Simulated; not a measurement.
# S4Tl2In2, a composed functional: a self-consistent calculation at fixed positions

Program: an electronic-structure code (development build), plane waves with its own PAW datasets. The cell is disordered. It was generated, and needn't be a real material.

## Input

Lengths are in Å, energies in eV and positions fractional. Keys for the starting density, mixing and convergence are left out.

```yaml
crystal:
  lattice:
    - [6.140358, -0.025043, -0.449782]
    - [-0.774116, 6.501595, 0.168463]
    - [-1.134527, 1.066888, 5.293995]
  atoms:
    - { symbol: S, position: [0.268001, 0.166302, 0.829401] }
    - { symbol: S, position: [0.584286, 0.345365, 0.200566] }
    - { symbol: S, position: [0.516738, 0.865825, 0.225619] }
    - { symbol: S, position: [0.744718, 0.538548, 0.630081] }
    - { symbol: Tl, position: [0.760224, 0.98405, 0.726868] }
    - { symbol: Tl, position: [0.063306, 0.062126, 0.290129] }
    - { symbol: In, position: [0.29912, 0.688862, 0.762335] }
    - { symbol: In, position: [0.037468, 0.56759, 0.216505] }
kpoints:
  mp_grid: { grid: [3, 3, 4], shift: [0.0, 0.5, 0.5] }
magnetization:
  spin_polarized: false
scf:
  occupations: { method: methfessel_paxton, width: 0.1015 }
  lower_state_search: "off"
hamiltonian:
  pseudopotentials: { kind: paw }
  xc: { exchange: rpw86, correlation: lyp }
basis:
  ecutwfc: 420
```

## Result

- Free energy: -37977.9971 eV per cell, -4747.2496 eV per atom (its zero depends on the PAW datasets)
- Energy extrapolated to zero smearing: -37977.9981 eV per cell
- Valence electrons: 76
- k-points at the start of the run: 18
- Spin: not polarised

Electrons near each atom are the smooth valence density's integral over a sphere (radii in Å: S 1.32, Tl 1.40, In 1.40). The spheres may overlap, only waves up to 11 Å⁻¹ are summed, and the values aren't ionic charges.

| Atom | Electrons |
|---|---|
| S 1 | 5.08 |
| S 2 | 5.01 |
| S 3 | 5.05 |
| S 4 | 5.04 |
| Tl 5 | 11.20 |
| Tl 6 | 11.21 |
| In 7 | 11.33 |
| In 8 | 11.31 |

Long-wave Fourier components of the smooth valence density, as the integral over the cell of the density times exp(-iG·r), in electrons:

| h k l | d, Å | Re | Im |
|---|---|---|---|
| 0 1 0 | 6.345 | 4.83 | 8.30 |
| 1 0 0 | 5.907 | 8.02 | -3.41 |
| 0 0 1 | 5.178 | 0.10 | -1.06 |
| 0 1 1 | 4.520 | -9.52 | 3.59 |
| 1 0 -1 | 4.506 | 0.42 | 7.34 |
| 1 -1 0 | 4.462 | -3.82 | 6.37 |
| 1 1 0 | 4.197 | 4.34 | 2.75 |
| 1 -1 -1 | 4.166 | 7.92 | -0.44 |
| 0 1 -1 | 3.643 | 4.35 | -4.27 |
| 1 0 1 | 3.478 | -4.10 | -16.2 |
| 1 1 -1 | 3.323 | 3.60 | -2.82 |
| 1 1 1 | 3.201 | -7.99 | 8.11 |
| 0 2 0 | 3.172 | 11.6 | -13.4 |
| 0 2 1 | 3.011 | -2.58 | -6.21 |

This state isn't known to be the ground state.
